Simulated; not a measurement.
# CeSi2Pt2, r2SCAN +U with spin-orbit coupling: a self-consistent calculation at fixed positions

Program: an electronic-structure code (development build), plane waves with its own PAW datasets. The cell is a known structure type with other elements put in, at an estimated volume. It was generated, and needn't be a real material.

## Input

Lengths are in Å, energies in eV and positions fractional. Keys for the starting density, mixing and convergence are left out.

```yaml
crystal:
  lattice:
    - [0.0, 4.256661, 0.0]
    - [4.256661, 0.0, 0.0]
    - [2.12833, 2.12833, -5.045254]
  atoms:
    - { symbol: Ce, position: [0.0, 0.0, 0.0], spin: 1, spin_axis: [0.2599, -0.13336, -0.95638] }
    - { symbol: Si, position: [0.375, 0.375, 0.25] }
    - { symbol: Si, position: [0.625, 0.625, 0.75] }
    - { symbol: Pt, position: [0.75, 0.25, 0.5] }
    - { symbol: Pt, position: [0.25, 0.75, 0.5] }
kpoints:
  mp_grid: { grid: [5, 5, 4], shift: [0.5, 0.5, 0.0] }
magnetization:
  noncollinear: true
  spin_orbit: true
scf:
  occupations: { method: methfessel_paxton, width: 0.0132 }
hamiltonian:
  pseudopotentials: { kind: paw_fr }
  xc: r2scan
  hubbard:
    projectors: all-electron-ortho-atomic
    sites: [{ species: Ce, l: f, u_eff: 3.9 }]
basis:
  ecutwfc: 500
```

## Result

- Free energy: -32881.5540 eV per cell, -6576.3108 eV per atom (its zero depends on the PAW datasets)
- Energy extrapolated to zero smearing: -32881.5540 eV per cell
- Valence electrons: 56
- k-points at the start of the run: 51
- Spin: spinor wavefunctions
- Total spin moment of the cell: about (0.3, -0.2, -1.2) μB

Electrons near each atom are the smooth valence density's integral over a sphere (radii in Å: Ce 1.40, Si 1.40, Pt 1.40). The spheres may overlap, only waves up to 11 Å⁻¹ are summed, and the values aren't ionic charges. The spin moments are the program's own, under a smooth weight round each atom that overlaps its neighbours', so an atom can show some of a neighbour's spin and they needn't add up to the total.

| Atom | Electrons | Spin moment (x, y, z), μB |
|---|---|---|
| Ce 1 | 9.28 | 0.24, -0.12, -0.89 |
| Si 2 | 3.70 | 0.01, 0.00, -0.02 |
| Si 3 | 3.70 | 0.01, 0.00, -0.02 |
| Pt 4 | 17.22 | 0.01, -0.01, -0.06 |
| Pt 5 | 17.22 | 0.01, -0.01, -0.06 |

Eigenvalues of the Hubbard occupation matrices (spin and orbital together):

- Ce 1 4f: 0.00 0.00 0.00 0.01 0.01 0.01 0.01 0.01 0.01 0.01 0.01 0.01 0.01 0.99

Long-wave Fourier components of the smooth valence density, as its integral over the cell times exp(-iG·r), in electrons:

| h k l | d, Å | Re | Im |
|---|---|---|---|
| 0 0 1 | 5.045 | -21.6 | 0.00 |
| 0 1 0 | 3.922 | 3.88 | 0.00 |
| 1 0 0 | 3.922 | 3.88 | 0.00 |
| 0 1 1 | 3.922 | 3.89 | 0.00 |
| 1 0 1 | 3.922 | 3.88 | 0.00 |
| 1 -1 0 | 3.010 | -15.2 | 0.00 |
| 1 1 1 | 3.010 | -15.2 | 0.00 |
| 0 1 -1 | 2.639 | 4.46 | 0.00 |
| 1 0 -1 | 2.639 | 4.48 | 0.00 |
| 0 1 2 | 2.639 | 4.48 | 0.00 |
| 1 0 2 | 2.639 | 4.49 | 0.00 |
| 1 1 0 | 2.585 | 22.0 | 0.00 |
| 1 -1 1 | 2.585 | 22.0 | 0.00 |
| 1 -1 -1 | 2.585 | 22.0 | 0.00 |

This state isn't known to be the ground state. An open f shell has many self-consistent states, and a run often ends in a higher one.
